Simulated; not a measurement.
# Mn2Sb2Eu, PBE: a self-consistent calculation at fixed positions

Program: an electronic-structure code (development build), plane waves with its own PAW datasets. The cell is a crystal's, with a point defect. It was generated, and needn't be a real material.

## Input

Lengths are in Å, energies in eV and positions fractional. Keys for the starting density, mixing and convergence are left out.

```yaml
crystal:
  lattice:
    - [4.612068, 0.022168, -0.03874]
    - [-2.286836, 3.931893, 0.037278]
    - [-0.064934, 0.034659, 7.778582]
  atoms:
    - { symbol: Mn, position: [0.315552, 0.680763, 0.26087] }
    - { symbol: Sb, position: [0.667556, 0.347845, 0.750265] }
    - { symbol: Mn, position: [0.298684, 0.671365, 0.618064] }
    - { symbol: Sb, position: [0.676013, 0.320917, 0.386031] }
    - { symbol: Eu, position: [0.067425, 0.016532, 0.978711] }
kpoints:
  mp_grid: { grid: [5, 5, 3], shift: [0.0, 0.0, 0.5] }
magnetization:
  spin_polarized: false
scf:
  occupations: { method: fermi_dirac }
  lower_state_search: "off"
hamiltonian:
  pseudopotentials: { kind: paw }
  xc: pbe
basis:
  ecutwfc: 420
```

## Result

- Free energy: -29522.8694 eV per cell, -5904.5739 eV per atom (its zero depends on the PAW datasets)
- Energy extrapolated to zero smearing: -29522.2565 eV per cell
- Valence electrons: 77
- k-points at the start of the run: 38
- Spin: not polarised

Electrons near each atom are the smooth valence density's integral over a sphere (radii in Å: Mn 1.40, Sb 1.40, Eu 1.40). The spheres may overlap, only waves up to 11 Å⁻¹ are summed, and the values aren't ionic charges.

| Atom | Electrons |
|---|---|
| Mn 1 | 14.13 |
| Sb 2 | 13.20 |
| Mn 3 | 14.07 |
| Sb 4 | 13.03 |
| Eu 5 | 14.69 |

Long-wave Fourier components of the smooth valence density, as its integral over the cell times exp(-iG·r), in electrons:

| h k l | d, Å | Re | Im |
|---|---|---|---|
| 0 0 1 | 7.777 | -6.50 | 2.19 |
| 1 0 0 | 3.998 | -7.81 | -8.34 |
| 1 -1 0 | 3.964 | -16.3 | -4.45 |
| 0 1 0 | 3.943 | -9.81 | 1.70 |
| 0 0 2 | 3.889 | -8.76 | 3.59 |
| 1 0 -1 | 3.570 | 21.4 | -4.06 |
| 1 -1 -1 | 3.559 | 13.9 | -7.46 |
| 1 0 1 | 3.541 | 10.7 | -0.96 |
| 0 1 1 | 3.530 | 24.2 | -2.81 |
| 1 -1 1 | 3.505 | 28.4 | -0.75 |
| 0 1 -1 | 3.504 | 12.2 | -2.05 |
| 1 -1 -2 | 2.803 | 3.73 | -5.98 |
| 1 0 -2 | 2.801 | 29.8 | -2.45 |
| 0 1 2 | 2.781 | 31.7 | -0.34 |

This state isn't known to be the ground state.
